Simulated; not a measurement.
# Ag2S4Ba, LDA: a self-consistent calculation at fixed positions

Program: an electronic-structure code (development build), plane waves with its own PAW datasets. The cell is a crystal's, with a point defect. It was generated, and needn't be a real material.

## Input

Lengths are in Å, energies in eV and positions fractional. Keys for the starting density, mixing and convergence are left out.

```yaml
crystal:
  lattice:
    - [-3.554965, 3.533471, 4.032015]
    - [3.417493, -3.493398, 3.880802]
    - [3.545938, 3.484371, -3.997886]
  atoms:
    - { symbol: Ag, position: [0.795037, 0.30657, 0.593858] }
    - { symbol: Ag, position: [0.319029, 0.789976, 0.511457] }
    - { symbol: S, position: [0.496086, 0.489064, 0.379653] }
    - { symbol: S, position: [0.469841, 0.82677, 0.977099] }
    - { symbol: S, position: [0.154929, 0.141374, 0.635955] }
    - { symbol: S, position: [0.854419, 0.468342, 0.986959] }
    - { symbol: Ba, position: [0.929722, 0.96863, 0.982206] }
kpoints:
  mp_grid: { grid: [4, 4, 4], shift: [0.5, 0.0, 0.0] }
magnetization:
  spin_polarized: false
scf:
  occupations: { method: fermi_dirac }
  lower_state_search: "off"
hamiltonian:
  pseudopotentials: { kind: paw }
  xc: lda
basis:
  ecutwfc: 420
```

## Result

- Free energy: -24173.8138 eV per cell, -3453.4020 eV per atom (its zero depends on the PAW datasets)
- Energy extrapolated to zero smearing: -24173.6970 eV per cell
- Valence electrons: 72
- k-points at the start of the run: 32
- Spin: not polarised

Electrons near each atom are the smooth valence density's integral over a sphere (radii in Å: Ag 1.40, S 1.32, Ba 1.40). The spheres may overlap, only waves up to 11 Å⁻¹ are summed, and the values aren't ionic charges.

| Atom | Electrons |
|---|---|
| Ag 1 | 18.12 |
| Ag 2 | 17.93 |
| S 3 | 5.06 |
| S 4 | 4.98 |
| S 5 | 4.97 |
| S 6 | 5.30 |
| Ba 7 | 7.37 |

Long-wave Fourier components of the smooth valence density, as its integral over the cell times exp(-iG·r), in electrons:

| h k l | d, Å | Re | Im |
|---|---|---|---|
| 1 0 -1 | 5.316 | 14.4 | 2.58 |
| 1 0 0 | 5.275 | -0.05 | 2.57 |
| 0 1 -1 | 5.224 | -3.01 | 0.79 |
| 0 1 0 | 5.139 | 0.77 | 1.12 |
| 1 -1 0 | 4.948 | -22.7 | 3.28 |
| 0 0 1 | 4.936 | -20.2 | 12.1 |
| 1 1 -1 | 3.955 | -30.8 | 10.6 |
| 1 -1 1 | 3.509 | 20.5 | -8.50 |
| 1 -1 -1 | 3.480 | 20.1 | 8.55 |
| 2 0 -1 | 3.137 | 23.5 | 1.19 |
| 1 1 -2 | 3.113 | 25.4 | -6.04 |
| 1 1 0 | 3.061 | 22.7 | -20.7 |
| 0 2 -1 | 3.043 | 25.1 | 0.89 |
| 2 -1 0 | 2.940 | 7.85 | -6.05 |

This state isn't known to be the ground state.
